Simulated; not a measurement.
# Si4Tm2B4, PBE: a self-consistent calculation at fixed positions

Program: an electronic-structure code (development build), plane waves with its own PAW datasets. The cell is a known structure type with other elements put in, then strained and with its atoms displaced. It was generated, and needn't be a real material.

## Input

Lengths are in Å, energies in eV and positions fractional. Keys for the starting density, mixing and convergence are left out.

```yaml
crystal:
  lattice:
    - [5.952465, 0.01227, 0.006721]
    - [0.01227, 5.965052, 0.0098]
    - [0.004384, 0.006392, 3.848983]
  atoms:
    - { symbol: Si, position: [0.358341, 0.876506, 0.505511] }
    - { symbol: Si, position: [0.133402, 0.363072, 0.502994] }
    - { symbol: Si, position: [0.63519, 0.145412, 0.498223] }
    - { symbol: Si, position: [0.862732, 0.636771, 0.495006] }
    - { symbol: Tm, position: [0.999696, 0.990125, 0.999385] }
    - { symbol: Tm, position: [0.49701, 0.502295, 0.011138] }
    - { symbol: B, position: [0.152904, 0.660095, 0.504669] }
    - { symbol: B, position: [0.3337, 0.157677, 0.506968] }
    - { symbol: B, position: [0.839258, 0.345024, 0.499936] }
    - { symbol: B, position: [0.664188, 0.8404, 0.505083] }
kpoints:
  mp_grid: { grid: [3, 3, 5], shift: [0.0, 0.5, 0.0] }
magnetization:
  spin_polarized: false
scf:
  occupations: { method: fermi_dirac }
  lower_state_search: "off"
hamiltonian:
  pseudopotentials: { kind: paw }
  xc: pbe
basis:
  ecutwfc: 420
```

## Result

- Free energy: -28984.6842 eV per cell, -2898.4684 eV per atom (its zero depends on the PAW datasets)
- Energy extrapolated to zero smearing: -28984.3216 eV per cell
- Valence electrons: 74
- k-points at the start of the run: 23
- Spin: not polarised

Electrons near each atom are the smooth valence density's integral over a sphere (radii in Å: Si 1.40, Tm 1.40, B 1.15). The spheres may overlap, only waves up to 11 Å⁻¹ are summed, and the values aren't ionic charges.

| Atom | Electrons |
|---|---|
| Si 1 | 4.81 |
| Si 2 | 4.87 |
| Si 3 | 4.75 |
| Si 4 | 4.98 |
| Tm 5 | 20.89 |
| Tm 6 | 20.88 |
| B 7 | 3.73 |
| B 8 | 3.83 |
| B 9 | 3.80 |
| B 10 | 3.67 |

Long-wave Fourier components of the smooth valence density, as its integral over the cell times exp(-iG·r), in electrons:

| h k l | d, Å | Re | Im |
|---|---|---|---|
| 0 1 0 | 5.965 | -0.01 | 1.36 |
| 1 0 0 | 5.952 | 0.33 | -0.32 |
| 1 1 0 | 4.222 | 30.6 | 1.13 |
| 1 -1 0 | 4.205 | 30.8 | -1.08 |
| 0 0 1 | 3.849 | 19.8 | -0.95 |
| 0 1 1 | 3.239 | 0.01 | 2.67 |
| 1 0 1 | 3.235 | -0.03 | 0.85 |
| 0 1 -1 | 3.229 | 0.03 | 0.05 |
| 1 0 -1 | 3.229 | -0.31 | -1.45 |
| 0 2 0 | 2.982 | 28.0 | 1.54 |
| 2 0 0 | 2.976 | 27.9 | 0.59 |
| 1 1 1 | 2.850 | 34.0 | 0.03 |
| 1 -1 -1 | 2.840 | 33.7 | 0.94 |
| 1 1 -1 | 2.839 | 33.9 | 2.22 |

This state isn't known to be the ground state.
